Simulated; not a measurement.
# GdAs, PBE +U: a self-consistent calculation at fixed positions

Program: an electronic-structure code (development build), plane waves with its own PAW datasets. The cell is a known structure type with other elements put in, at an estimated volume. It was generated, and needn't be a real material.

## Input

Lengths are in Å, energies in eV and positions fractional. Keys for the starting density, mixing and convergence are left out.

```yaml
crystal:
  lattice:
    - [0.0, 2.98052315, 2.98052315]
    - [2.98052315, 0.0, 2.98052315]
    - [2.98052315, 2.98052315, 0.0]
  atoms:
    - { symbol: Gd, position: [0.0, 0.0, 0.0], spin: 7.0 }
    - { symbol: As, position: [0.5, 0.5, 0.5] }
kpoints:
  mp_grid: { grid: [5, 5, 5], shift: [0.0, 0.0, 0.0] }
magnetization:
  spin_polarized: true
scf:
  occupations: { method: fermi_dirac }
hamiltonian:
  pseudopotentials: { kind: paw }
  xc: pbe
  hubbard:
    projectors: all-electron-ortho-atomic
    sites: [{ species: Gd, l: f, u_eff: 4.61 }]
basis:
  ecutwfc: 420
```

## Result

- Free energy: -14191.2360 eV per cell, -7095.6180 eV per atom (its zero depends on the PAW datasets)
- Energy extrapolated to zero smearing: -14191.2315 eV per cell
- Valence electrons: 33
- k-points at the start of the run: 10
- Spin: collinear
- Total spin moment of the cell: about 7.0 μB

Electrons near each atom are the smooth valence density's integral over a sphere (radii in Å: Gd 1.40, As 1.40). The spheres may overlap, only waves up to 11 Å⁻¹ are summed, and the values aren't ionic charges. The spin moments are the program's own, from other spheres that don't overlap.

| Atom | Electrons | Spin moment, μB |
|---|---|---|
| Gd 1 | 15.61 | 7.03 |
| As 2 | 14.22 | -0.09 |

Eigenvalues of the Hubbard occupation matrices (spin up; spin down):

- Gd 1 4f: 1.00 1.00 1.00 1.00 1.00 1.00 1.00; 0.00 0.00 0.00 0.00 0.01 0.01 0.01

Long-wave Fourier components of the smooth valence density, as its integral over the cell times exp(-iG·r), in electrons:

| h k l | d, Å | Re | Im |
|---|---|---|---|
| 0 0 1 | 3.442 | 0.50 | 0.00 |
| 0 1 0 | 3.442 | 0.50 | 0.00 |
| 1 0 0 | 3.442 | 0.50 | 0.00 |
| 1 1 1 | 3.442 | 0.50 | 0.00 |
| 0 1 1 | 2.981 | 20.4 | 0.00 |
| 1 0 1 | 2.981 | 20.4 | 0.00 |
| 1 1 0 | 2.981 | 20.4 | 0.00 |
| 1 2 1 | 2.107 | 14.5 | 0.00 |
| 2 1 1 | 2.107 | 14.5 | 0.00 |
| 0 1 -1 | 2.107 | 14.5 | 0.00 |
| 1 0 -1 | 2.107 | 14.5 | 0.00 |
| 1 1 2 | 2.107 | 14.5 | 0.00 |
| 1 -1 0 | 2.107 | 14.5 | 0.00 |
| 0 1 2 | 1.797 | -0.86 | 0.00 |

This state isn't known to be the ground state.
